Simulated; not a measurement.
# Au2Bi4, a composed functional: a self-consistent calculation at fixed positions

Program: an electronic-structure code (development build), plane waves with its own PAW datasets. The cell is a known structure type with other elements put in, then strained and with its atoms displaced. It was generated, and needn't be a real material.

## Input

Lengths are in Å, energies in eV and positions fractional. Keys for the starting density, mixing and convergence are left out.

```yaml
crystal:
  lattice:
    - [0.039986, -0.024306, 5.716119]
    - [3.730261, -3.726312, 2.899734]
    - [3.672655, 3.708692, -2.847896]
  atoms:
    - { symbol: Au, position: [0.238398, 0.023194, 0.015463] }
    - { symbol: Au, position: [0.72928, 0.997637, 0.966271] }
    - { symbol: Bi, position: [0.670566, 0.513282, 0.79265] }
    - { symbol: Bi, position: [0.197151, 0.202276, 0.504191] }
    - { symbol: Bi, position: [0.296099, 0.495833, 0.176661] }
    - { symbol: Bi, position: [0.880243, 0.788654, 0.486456] }
kpoints:
  mp_grid: { grid: [4, 4, 4], shift: [0.0, 0.0, 0.5] }
magnetization:
  spin_polarized: false
scf:
  occupations: { method: fermi_dirac }
  lower_state_search: "off"
hamiltonian:
  pseudopotentials: { kind: paw }
  xc: { exchange: { slater: 0.2, pbe: 0.8 }, correlation: pbesol }
basis:
  ecutwfc: 420
```

## Result

- Free energy: -75504.3188 eV per cell, -12584.0531 eV per atom (its zero depends on the PAW datasets)
- Energy extrapolated to zero smearing: -75504.2717 eV per cell
- Valence electrons: 98
- k-points at the start of the run: 32
- Spin: not polarised

Electrons near each atom are the smooth valence density's integral over a sphere (radii in Å: Au 1.40, Bi 1.40). The spheres may overlap, only waves up to 11 Å⁻¹ are summed, and the values aren't ionic charges.

| Atom | Electrons |
|---|---|
| Au 1 | 17.82 |
| Au 2 | 17.83 |
| Bi 3 | 12.77 |
| Bi 4 | 12.80 |
| Bi 5 | 12.80 |
| Bi 6 | 12.77 |

Long-wave Fourier components of the smooth valence density, as its integral over the cell times exp(-iG·r), in electrons:

| h k l | d, Å | Re | Im |
|---|---|---|---|
| 0 1 0 | 5.249 | 14.7 | -1.24 |
| 0 0 1 | 5.225 | 16.5 | 1.92 |
| 1 1 0 | 4.555 | -10.2 | 3.53 |
| 1 1 -1 | 4.544 | -2.13 | -2.97 |
| 1 0 0 | 4.507 | 2.32 | -3.82 |
| 1 0 -1 | 4.494 | 7.23 | 3.75 |
| 0 1 -1 | 3.705 | 15.2 | -2.63 |
| 0 1 1 | 3.701 | 14.8 | -0.97 |
| 1 2 0 | 2.890 | -21.9 | 2.42 |
| 1 2 -1 | 2.888 | 24.8 | -3.50 |
| 1 1 1 | 2.872 | 19.2 | 0.08 |
| 1 1 -2 | 2.864 | -16.8 | 3.48 |
| 1 0 1 | 2.861 | -25.9 | -2.06 |
| 2 1 -1 | 2.858 | 3.95 | -7.62 |

This state isn't known to be the ground state.
